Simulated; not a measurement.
# Ni2F2, r2SCAN: a self-consistent calculation at fixed positions

Program: an electronic-structure code (development build), plane waves with its own PAW datasets. The cell is a known structure type with other elements put in, at an estimated volume. It was generated, and needn't be a real material.

## Input

Lengths are in Å, energies in eV and positions fractional. Keys for the starting density, mixing and convergence are left out.

```yaml
crystal:
  lattice:
    - [1.5059961, 2.60845925, 0.0]
    - [-3.0119922, 5.21691851, 0.0]
    - [0.0, 0.0, 3.21739649]
  atoms:
    - { symbol: Ni, position: [0.6667, 0.3333, 0.0] }
    - { symbol: Ni, position: [0.6667, 0.8333, 0.0] }
    - { symbol: F, position: [0.0, 0.0, 0.5] }
    - { symbol: F, position: [0.0, 0.5, 0.5] }
kpoints:
  mp_grid: { grid: [7, 4, 6], shift: [0.0, 0.5, 0.5] }
magnetization:
  spin_polarized: true
scf:
  occupations: { method: gaussian, width: 0.0127 }
hamiltonian:
  pseudopotentials: { kind: paw }
  xc: r2scan
basis:
  ecutwfc: 500
```

## Result

- Free energy: -13307.0105 eV per cell, -3326.7526 eV per atom (its zero depends on the PAW datasets)
- Energy extrapolated to zero smearing: -13307.0104 eV per cell
- Valence electrons: 50
- k-points at the start of the run: 42
- Spin: collinear
- Total spin moment of the cell: about 2.4 μB

Electrons near each atom are the smooth valence density's integral over a sphere (radii in Å: Ni 1.38, F 0.96). The spheres may overlap, only waves up to 11 Å⁻¹ are summed, and the values aren't ionic charges. The spin moments are the program's own, from other spheres that don't overlap.

| Atom | Electrons | Spin moment, μB |
|---|---|---|
| Ni 1 | 16.89 | 1.19 |
| Ni 2 | 16.89 | 1.19 |
| F 3 | 6.66 | 0.03 |
| F 4 | 6.66 | 0.03 |

Long-wave Fourier components of the smooth valence density, as its integral over the cell times exp(-iG·r), in electrons:

| h k l | d, Å | Re | Im |
|---|---|---|---|
| 0 0 1 | 3.217 | 16.7 | 0.00 |
| 0 2 0 | 2.608 | -2.55 | 21.7 |
| 1 0 0 | 2.608 | -2.70 | 21.9 |
| 1 2 0 | 2.608 | -2.54 | -21.7 |
| 0 2 1 | 2.026 | -18.8 | 18.5 |
| 0 2 -1 | 2.026 | -18.8 | 18.5 |
| 1 0 1 | 2.026 | -18.8 | 18.7 |
| 1 0 -1 | 2.026 | -18.8 | 18.7 |
| 1 2 1 | 2.026 | -18.8 | -18.5 |
| 1 2 -1 | 2.026 | -18.8 | -18.5 |
| 0 0 2 | 1.609 | 23.6 | 0.00 |
| 1 4 0 | 1.506 | 20.9 | 0.01 |
| 1 -2 0 | 1.506 | 21.4 | -0.01 |
| 2 2 0 | 1.506 | 21.4 | 0.00 |

This state isn't known to be the ground state.
